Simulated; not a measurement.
# PbOSr3, LDA with spin-orbit coupling: a self-consistent calculation at fixed positions

Program: an electronic-structure code (development build), plane waves with its own PAW datasets. The cell matches entry 1525463 of the Crystallography Open Database, at 1.016 times its volume per atom.

## Input

Lengths are in Å, energies in eV and positions fractional. Keys for the starting density, mixing and convergence are left out.

```yaml
crystal:
  lattice:
    - [5.17701702, 0.0, 0.0]
    - [0.0, 5.17701702, 0.0]
    - [0.0, 0.0, 5.17701702]
  atoms:
    - { symbol: Pb, position: [0.0, 0.0, 0.0] }
    - { symbol: O, position: [0.5, 0.5, 0.5] }
    - { symbol: Sr, position: [0.0, 0.5, 0.5] }
    - { symbol: Sr, position: [0.5, 0.0, 0.5] }
    - { symbol: Sr, position: [0.5, 0.5, 0.0] }
kpoints:
  mp_grid: { grid: [4, 4, 4], shift: [0.5, 0.5, 0.5] }
magnetization:
  noncollinear: true
  spin_orbit: true
scf:
  occupations: { method: fermi_dirac }
hamiltonian:
  pseudopotentials: { kind: paw_fr }
  xc: lda
basis:
  ecutwfc: 420
```

## Result

- Free energy: -22534.6538 eV per cell, -4506.9308 eV per atom (its zero depends on the PAW datasets)
- Energy extrapolated to zero smearing: -22534.6528 eV per cell
- Valence electrons: 50
- k-points at the start of the run: 4
- Spin: spinor wavefunctions, with every site's spin moment under 0.01 μB

Electrons near each atom are the smooth valence density's integral over a sphere (radii in Å: Pb 1.40, O 0.95, Sr 1.40). The spheres may overlap, only waves up to 11 Å⁻¹ are summed, and the values aren't ionic charges.

| Atom | Electrons |
|---|---|
| Pb 1 | 12.18 |
| O 2 | 5.58 |
| Sr 3 | 8.07 |
| Sr 4 | 8.07 |
| Sr 5 | 8.07 |

Long-wave Fourier components of the smooth valence density, as its integral over the cell times exp(-iG·r), in electrons:

| h k l | d, Å | Re | Im |
|---|---|---|---|
| 0 0 1 | 5.177 | -1.55 | 0.00 |
| 0 1 0 | 5.177 | -1.55 | 0.00 |
| 1 0 0 | 5.177 | -1.55 | 0.00 |
| 0 1 1 | 3.661 | 8.47 | 0.00 |
| 0 1 -1 | 3.661 | 8.47 | 0.00 |
| 1 0 1 | 3.661 | 8.47 | 0.00 |
| 1 0 -1 | 3.661 | 8.47 | 0.00 |
| 1 1 0 | 3.661 | 8.47 | 0.00 |
| 1 -1 0 | 3.661 | 8.47 | 0.00 |
| 1 1 1 | 2.989 | 16.6 | 0.00 |
| 1 1 -1 | 2.989 | 16.6 | 0.00 |
| 1 -1 1 | 2.989 | 16.6 | 0.00 |
| 1 -1 -1 | 2.989 | 16.6 | 0.00 |
| 0 0 2 | 2.588 | 21.8 | 0.00 |

This state isn't known to be the ground state.
